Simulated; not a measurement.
# Ga4Ir2, PBE: a self-consistent calculation at fixed positions

Program: an electronic-structure code (development build), plane waves with its own PAW datasets. The cell is a known structure type with other elements put in, then strained and with its atoms displaced. It was generated, and needn't be a real material.

## Input

Lengths are in Å, energies in eV and positions fractional. Keys for the starting density, mixing and convergence are left out.

```yaml
crystal:
  lattice:
    - [-3.047666, 3.066459, 2.546937]
    - [3.003332, -3.0633, 2.491171]
    - [3.022738, 3.038373, -2.543227]
  atoms:
    - { symbol: Ga, position: [0.633227, 0.136605, 0.795171] }
    - { symbol: Ga, position: [0.173783, 0.360706, 0.513867] }
    - { symbol: Ga, position: [0.337279, 0.815901, 0.147489] }
    - { symbol: Ga, position: [0.795043, 0.625424, 0.483671] }
    - { symbol: Ir, position: [0.246561, 0.31575, 0.078543] }
    - { symbol: Ir, position: [0.854018, 0.815027, 0.039056] }
kpoints:
  mp_grid: { grid: [5, 5, 4], shift: [0.5, 0.5, 0.0] }
magnetization:
  spin_polarized: false
scf:
  occupations: { method: fermi_dirac }
  lower_state_search: "off"
hamiltonian:
  pseudopotentials: { kind: paw }
  xc: pbe
basis:
  ecutwfc: 420
```

## Result

- Free energy: -39000.8693 eV per cell, -6500.1449 eV per atom (its zero depends on the PAW datasets)
- Energy extrapolated to zero smearing: -39000.8301 eV per cell
- Valence electrons: 86
- k-points at the start of the run: 51
- Spin: not polarised

Electrons near each atom are the smooth valence density's integral over a sphere (radii in Å: Ga 1.40, Ir 1.40). The spheres may overlap, only waves up to 11 Å⁻¹ are summed, and the values aren't ionic charges.

| Atom | Electrons |
|---|---|
| Ga 1 | 12.08 |
| Ga 2 | 12.48 |
| Ga 3 | 12.68 |
| Ga 4 | 12.36 |
| Ir 5 | 16.82 |
| Ir 6 | 16.59 |

Long-wave Fourier components of the smooth valence density, as its integral over the cell times exp(-iG·r), in electrons:

| h k l | d, Å | Re | Im |
|---|---|---|---|
| 1 -1 0 | 4.306 | 12.4 | 4.02 |
| 0 0 1 | 4.271 | 12.1 | -7.80 |
| 1 0 -1 | 3.898 | 10.8 | -1.08 |
| 1 0 0 | 3.888 | 3.12 | -2.96 |
| 0 1 -1 | 3.883 | 4.63 | 0.64 |
| 0 1 0 | 3.832 | -3.10 | 1.09 |
| 1 -1 1 | 3.052 | 2.79 | -6.86 |
| 1 -1 -1 | 3.013 | 0.51 | 9.98 |
| 1 1 -1 | 2.519 | 18.1 | 8.36 |
| 2 -1 0 | 2.410 | 35.5 | 0.64 |
| 2 -1 -1 | 2.403 | -10.7 | 0.22 |
| 0 1 -2 | 2.396 | -20.1 | 4.27 |
| 1 -2 1 | 2.393 | 21.5 | -0.38 |
| 1 0 -2 | 2.390 | 31.4 | 0.01 |

This state isn't known to be the ground state.
